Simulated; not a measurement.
# O6Rb2Na4B2, r2SCAN: a self-consistent calculation at fixed positions

Program: an electronic-structure code (development build), plane waves with its own PAW datasets. The cell is strained, with displaced atoms. It was generated, and needn't be a real material.

## Input

Lengths are in Å, energies in eV and positions fractional. Keys for the starting density, mixing and convergence are left out.

```yaml
crystal:
  lattice:
    - [6.269858, 0.197153, 0.142412]
    - [0.182591, 5.742317, 0.16796]
    - [0.128851, 0.164086, 5.328492]
  atoms:
    - { symbol: O, position: [0.250856, 0.96472, 0.654062] }
    - { symbol: O, position: [0.24331, 0.549129, 0.649252] }
    - { symbol: O, position: [0.752792, 0.042703, 0.339762] }
    - { symbol: O, position: [0.74655, 0.464971, 0.344613] }
    - { symbol: Rb, position: [0.759047, 0.749017, 0.887837] }
    - { symbol: Rb, position: [0.251593, 0.255577, 0.110634] }
    - { symbol: O, position: [0.24794, 0.750462, 0.031559] }
    - { symbol: O, position: [0.745124, 0.253811, 0.964765] }
    - { symbol: Na, position: [0.481462, 0.753381, 0.364144] }
    - { symbol: Na, position: [0.024384, 0.749055, 0.365398] }
    - { symbol: Na, position: [0.979512, 0.256684, 0.640227] }
    - { symbol: Na, position: [0.520426, 0.252853, 0.635991] }
    - { symbol: B, position: [0.248878, 0.749213, 0.785342] }
    - { symbol: B, position: [0.755887, 0.254523, 0.213055] }
kpoints:
  mp_grid: { grid: [3, 3, 4], shift: [0.0, 0.0, 0.5] }
magnetization:
  spin_polarized: false
scf:
  occupations: { method: cold, width: 0.0192 }
  lower_state_search: "off"
hamiltonian:
  pseudopotentials: { kind: paw }
  xc: r2scan
basis:
  ecutwfc: 500
```

## Result

- Free energy: -16248.8629 eV per cell, -1160.6331 eV per atom (its zero depends on the PAW datasets)
- Energy extrapolated to zero smearing: -16248.8629 eV per cell
- Valence electrons: 96
- k-points at the start of the run: 18
- Spin: not polarised

Electrons near each atom are the smooth valence density's integral over a sphere (radii in Å: O 0.95, Rb 1.40, Na 1.40, B 1.15). The spheres may overlap, only waves up to 11 Å⁻¹ are summed, and the values aren't ionic charges.

| Atom | Electrons |
|---|---|
| O 1 | 5.87 |
| O 2 | 5.87 |
| O 3 | 5.89 |
| O 4 | 5.84 |
| Rb 5 | 7.50 |
| Rb 6 | 7.49 |
| O 7 | 5.94 |
| O 8 | 5.93 |
| Na 9 | 8.46 |
| Na 10 | 8.49 |
| Na 11 | 8.46 |
| Na 12 | 8.45 |
| B 13 | 5.57 |
| B 14 | 5.50 |

Long-wave Fourier components of the smooth valence density, as its integral over the cell times exp(-iG·r), in electrons:

| h k l | d, Å | Re | Im |
|---|---|---|---|
| 1 0 0 | 6.256 | 0.49 | -0.11 |
| 0 1 0 | 5.726 | -0.76 | 0.25 |
| 0 0 1 | 5.318 | -11.1 | 0.13 |
| 1 1 0 | 4.359 | 11.7 | 0.34 |
| 1 0 1 | 4.143 | 8.68 | 0.90 |
| 1 -1 0 | 4.101 | -12.5 | -0.90 |
| 0 1 1 | 4.014 | 9.97 | -0.60 |
| 1 0 -1 | 3.966 | -8.28 | -0.14 |
| 0 1 -1 | 3.789 | -9.97 | -0.27 |
| 1 1 1 | 3.502 | -1.97 | 0.18 |
| 1 -1 -1 | 3.267 | 1.82 | 0.35 |
| 1 1 -1 | 3.254 | -1.97 | 0.54 |
| 1 -1 1 | 3.228 | 2.88 | -0.59 |
| 2 0 0 | 3.128 | -13.7 | -0.61 |

This state isn't known to be the ground state.
